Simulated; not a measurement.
# YBi2O4La, PBE: a self-consistent calculation at fixed positions

Program: an electronic-structure code (development build), plane waves with its own PAW datasets. The cell is a known structure type with other elements put in, then strained and with its atoms displaced. It was generated, and needn't be a real material.

## Input

Lengths are in Å, energies in eV and positions fractional. Keys for the starting density, mixing and convergence are left out.

```yaml
crystal:
  lattice:
    - [3.865815, 0.053987, 0.022328]
    - [0.053987, 4.18371, 0.043917]
    - [0.054477, 0.10715, 8.843869]
  atoms:
    - { symbol: "Y", position: [0.993502, 0.970449, 0.011869] }
    - { symbol: Bi, position: [0.510006, 0.513063, 0.72745] }
    - { symbol: Bi, position: [0.494014, 0.535596, 0.265875] }
    - { symbol: O, position: [0.519532, 0.976777, 0.854063] }
    - { symbol: O, position: [0.995192, 0.508904, 0.844097] }
    - { symbol: O, position: [0.504544, 0.003767, 0.154252] }
    - { symbol: O, position: [0.995106, 0.469736, 0.13393] }
    - { symbol: La, position: [0.011316, 0.980037, 0.50505] }
kpoints:
  mp_grid: { grid: [5, 4, 2], shift: [0.5, 0.0, 0.5] }
magnetization:
  spin_polarized: false
scf:
  occupations: { method: fermi_dirac }
  lower_state_search: "off"
hamiltonian:
  pseudopotentials: { kind: paw }
  xc: pbe
basis:
  ecutwfc: 420
```

## Result

- Free energy: -37163.2098 eV per cell, -4645.4012 eV per atom (its zero depends on the PAW datasets)
- Energy extrapolated to zero smearing: -37163.1196 eV per cell
- Valence electrons: 76
- k-points at the start of the run: 20
- Spin: not polarised

Electrons near each atom are the smooth valence density's integral over a sphere (radii in Å: Y 1.40, Bi 1.40, O 0.95, La 1.40). The spheres may overlap, only waves up to 11 Å⁻¹ are summed, and the values aren't ionic charges.

| Atom | Electrons |
|---|---|
| Y 1 | 8.93 |
| Bi 2 | 12.87 |
| Bi 3 | 12.85 |
| O 4 | 5.63 |
| O 5 | 5.65 |
| O 6 | 5.68 |
| O 7 | 5.66 |
| La 8 | 8.27 |

Long-wave Fourier components of the smooth valence density, as its integral over the cell times exp(-iG·r), in electrons:

| h k l | d, Å | Re | Im |
|---|---|---|---|
| 0 0 1 | 8.842 | 10.9 | -0.17 |
| 0 0 2 | 4.421 | -12.6 | -2.56 |
| 0 1 0 | 4.182 | -7.27 | 5.20 |
| 1 0 0 | 3.865 | -7.32 | 1.21 |
| 0 1 1 | 3.813 | 3.00 | -1.04 |
| 0 1 -1 | 3.748 | 3.43 | 1.11 |
| 1 0 1 | 3.556 | 2.50 | 1.53 |
| 1 0 -1 | 3.526 | 5.01 | 0.87 |
| 0 1 2 | 3.072 | 22.3 | -0.97 |
| 0 1 -2 | 3.005 | 25.4 | -0.88 |
| 0 0 3 | 2.947 | -9.86 | -1.46 |
| 1 0 2 | 2.926 | 24.1 | -1.23 |
| 1 0 -2 | 2.893 | 24.1 | 0.28 |
| 1 1 0 | 2.877 | 5.68 | -1.87 |

This state isn't known to be the ground state.
